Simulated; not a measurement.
# O4IBi2Er, PBE: a self-consistent calculation at fixed positions

Program: an electronic-structure code (development build), plane waves with its own PAW datasets. The cell is a crystal's, with a point defect. It was generated, and needn't be a real material.

## Input

Lengths are in Å, energies in eV and positions fractional. Keys for the starting density, mixing and convergence are left out.

```yaml
crystal:
  lattice:
    - [3.778729, -0.01638, 0.008073]
    - [-0.01638, 3.929017, -0.027783]
    - [0.019829, -0.068244, 9.721412]
  atoms:
    - { symbol: O, position: [0.966455, 0.522753, 0.148694] }
    - { symbol: O, position: [0.49925, 0.016846, 0.148646] }
    - { symbol: O, position: [0.057292, 0.544295, 0.85272] }
    - { symbol: O, position: [0.522973, 0.035098, 0.862365] }
    - { symbol: I, position: [0.498887, 0.484747, 0.292333] }
    - { symbol: Bi, position: [0.483517, 0.466153, 0.744027] }
    - { symbol: Bi, position: [0.952147, 0.982766, 0.503704] }
    - { symbol: Er, position: [0.037428, 0.01167, 0.99639] }
kpoints:
  mp_grid: { grid: [5, 5, 2], shift: [0.0, 0.5, 0.5] }
magnetization:
  spin_polarized: false
scf:
  occupations: { method: fermi_dirac }
  lower_state_search: "off"
hamiltonian:
  pseudopotentials: { kind: paw }
  xc: pbe
basis:
  ecutwfc: 420
```

## Result

- Free energy: -46659.6007 eV per cell, -5832.4501 eV per atom (its zero depends on the PAW datasets)
- Energy extrapolated to zero smearing: -46659.2902 eV per cell
- Valence electrons: 93
- k-points at the start of the run: 25
- Spin: not polarised

Electrons near each atom are the smooth valence density's integral over a sphere (radii in Å: O 0.95, I 1.40, Bi 1.40, Er 1.40). The spheres may overlap, only waves up to 11 Å⁻¹ are summed, and the values aren't ionic charges.

| Atom | Electrons |
|---|---|
| O 1 | 5.52 |
| O 2 | 5.53 |
| O 3 | 5.76 |
| O 4 | 5.72 |
| I 5 | 14.81 |
| Bi 6 | 13.02 |
| Bi 7 | 12.74 |
| Er 8 | 20.02 |

Long-wave Fourier components of the smooth valence density, as its integral over the cell times exp(-iG·r), in electrons:

| h k l | d, Å | Re | Im |
|---|---|---|---|
| 0 0 1 | 9.721 | 16.5 | -1.05 |
| 0 0 2 | 4.860 | 1.23 | 6.49 |
| 0 1 0 | 3.929 | 5.23 | -2.91 |
| 1 0 0 | 3.779 | 3.62 | -2.03 |
| 0 1 -1 | 3.660 | 9.77 | -3.95 |
| 0 1 1 | 3.625 | 11.3 | 0.69 |
| 1 0 1 | 3.527 | 12.2 | -3.99 |
| 1 0 -1 | 3.517 | 7.23 | -8.75 |
| 0 0 3 | 3.240 | -1.94 | 1.56 |
| 0 1 -2 | 3.076 | 39.3 | 6.07 |
| 0 1 2 | 3.034 | 39.7 | -2.07 |
| 1 0 2 | 2.989 | 39.4 | -4.53 |
| 1 0 -2 | 2.977 | 35.2 | 4.21 |
| 1 -1 0 | 2.735 | 20.0 | -4.34 |

This state isn't known to be the ground state.
